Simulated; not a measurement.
# Cd4S6O2, r2SCAN with spin-orbit coupling: a self-consistent calculation at fixed positions

Program: an electronic-structure code (development build), plane waves with its own PAW datasets. The cell is a known structure type with other elements put in, at an estimated volume. It was generated, and needn't be a real material.

## Input

Lengths are in Å, energies in eV and positions fractional. Keys for the starting density, mixing and convergence are left out.

```yaml
crystal:
  lattice:
    - [5.986768, 3.594295, 0.0]
    - [5.986768, -3.594295, 0.0]
    - [0.0, 0.0, -6.442212]
  atoms:
    - { symbol: Cd, position: [0.998, 0.306, 0.027] }
    - { symbol: Cd, position: [0.002, 0.694, 0.527] }
    - { symbol: Cd, position: [0.694, 0.002, 0.027] }
    - { symbol: Cd, position: [0.306, 0.998, 0.527] }
    - { symbol: S, position: [0.319, 0.681, 0.689] }
    - { symbol: S, position: [0.681, 0.319, 0.189] }
    - { symbol: S, position: [0.948, 0.336, 0.596] }
    - { symbol: S, position: [0.052, 0.664, 0.096] }
    - { symbol: S, position: [0.664, 0.052, 0.596] }
    - { symbol: S, position: [0.336, 0.948, 0.096] }
    - { symbol: O, position: [0.405, 0.595, 0.048] }
    - { symbol: O, position: [0.595, 0.405, 0.548] }
kpoints:
  mp_grid: { grid: [3, 3, 3], shift: [0.0, 0.0, 0.5] }
magnetization:
  noncollinear: true
  spin_orbit: true
scf:
  occupations: { method: gaussian, width: 0.0633 }
hamiltonian:
  pseudopotentials: { kind: paw_fr }
  xc: r2scan
basis:
  ecutwfc: 500
```

## Result

- Free energy: -39602.9021 eV per cell, -3300.2418 eV per atom (its zero depends on the PAW datasets)
- Energy extrapolated to zero smearing: -39602.8927 eV per cell
- Valence electrons: 128
- k-points at the start of the run: 8
- Spin: spinor wavefunctions, with every site's spin moment under 0.01 μB

Electrons near each atom are the smooth valence density's integral over a sphere (radii in Å: Cd 1.40, S 1.32, O 0.95). The spheres may overlap, only waves up to 11 Å⁻¹ are summed, and the values aren't ionic charges.

| Atom | Electrons |
|---|---|
| Cd 1 | 18.69 |
| Cd 2 | 18.69 |
| Cd 3 | 18.69 |
| Cd 4 | 18.69 |
| S 5 | 5.17 |
| S 6 | 5.17 |
| S 7 | 5.12 |
| S 8 | 5.12 |
| S 9 | 5.12 |
| S 10 | 5.12 |
| O 11 | 5.28 |
| O 12 | 5.28 |

Long-wave Fourier components of the smooth valence density, as its integral over the cell times exp(-iG·r), in electrons:

| h k l | d, Å | Re | Im |
|---|---|---|---|
| 0 1 0 | 6.163 | 14.3 | 0.00 |
| 1 0 0 | 6.163 | 14.3 | 0.00 |
| 1 1 0 | 5.987 | -7.00 | 0.00 |
| 0 1 1 | 4.453 | -4.80 | -19.9 |
| 0 1 -1 | 4.453 | 4.80 | -19.9 |
| 1 0 1 | 4.453 | 4.80 | 19.9 |
| 1 0 -1 | 4.453 | -4.80 | 19.9 |
| 1 -1 0 | 3.594 | -32.3 | 0.00 |
| 1 2 0 | 3.489 | -46.6 | 0.00 |
| 2 1 0 | 3.489 | -46.6 | 0.00 |
| 0 0 2 | 3.221 | 60.3 | -38.5 |
| 1 -1 1 | 3.139 | 3.22 | 51.2 |
| 1 -1 -1 | 3.139 | -3.22 | 51.2 |
| 0 2 0 | 3.082 | 8.18 | 0.00 |

A later search on this cell and these settings reached a lower state, so the state above isn't the ground state.
